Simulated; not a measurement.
# Ge2Se2Zr2, PBE: a self-consistent calculation at fixed positions

Program: an electronic-structure code (development build), plane waves with its own PAW datasets. The cell is a known structure type with other elements put in, at an estimated volume. It was generated, and needn't be a real material.

## Input

Lengths are in Å, energies in eV and positions fractional. Keys for the starting density, mixing and convergence are left out.

```yaml
crystal:
  lattice:
    - [3.585459, 0.0, 0.0]
    - [0.0, 3.585459, 0.0]
    - [0.0, 0.0, 8.253743]
  atoms:
    - { symbol: Ge, position: [0.0, 0.0, 0.0] }
    - { symbol: Ge, position: [0.5, 0.5, 0.0] }
    - { symbol: Se, position: [0.0, 0.5, 0.636] }
    - { symbol: Se, position: [0.5, 0.0, 0.364] }
    - { symbol: Zr, position: [0.0, 0.5, 0.225] }
    - { symbol: Zr, position: [0.5, 0.0, 0.775] }
kpoints:
  mp_grid: { grid: [5, 5, 2], shift: [0.0, 0.0, 0.0] }
magnetization:
  spin_polarized: false
scf:
  occupations: { method: gaussian, width: 0.2122 }
  lower_state_search: "off"
hamiltonian:
  pseudopotentials: { kind: paw }
  xc: pbe
basis:
  ecutwfc: 420
```

## Result

- Free energy: -27899.8817 eV per cell, -4649.9803 eV per atom (its zero depends on the PAW datasets)
- Energy extrapolated to zero smearing: -27899.8580 eV per cell
- Valence electrons: 84
- k-points at the start of the run: 12
- Spin: not polarised

Electrons near each atom are the smooth valence density's integral over a sphere (radii in Å: Ge 1.40, Se 1.40, Zr 1.40). The spheres may overlap, only waves up to 11 Å⁻¹ are summed, and the values aren't ionic charges.

| Atom | Electrons |
|---|---|
| Ge 1 | 13.70 |
| Ge 2 | 13.70 |
| Se 3 | 15.11 |
| Se 4 | 15.11 |
| Zr 5 | 10.34 |
| Zr 6 | 10.34 |

Long-wave Fourier components of the smooth valence density, as its integral over the cell times exp(-iG·r), in electrons:

| h k l | d, Å | Re | Im |
|---|---|---|---|
| 0 0 1 | 8.254 | 9.96 | 0.00 |
| 0 0 2 | 4.127 | 3.81 | 0.00 |
| 0 1 1 | 3.289 | 0.00 | -4.45 |
| 0 1 -1 | 3.289 | 0.00 | 4.45 |
| 1 0 1 | 3.289 | 0.00 | 4.45 |
| 1 0 -1 | 3.289 | 0.00 | -4.45 |
| 0 0 3 | 2.751 | 30.5 | 0.00 |
| 0 1 2 | 2.707 | 0.00 | 23.5 |
| 0 1 -2 | 2.707 | 0.00 | -23.5 |
| 1 0 2 | 2.707 | 0.00 | -23.5 |
| 1 0 -2 | 2.707 | 0.00 | 23.5 |
| 1 1 0 | 2.535 | -11.2 | 0.00 |
| 1 -1 0 | 2.535 | -11.2 | 0.00 |
| 1 1 1 | 2.424 | 27.7 | 0.00 |

This state isn't known to be the ground state.
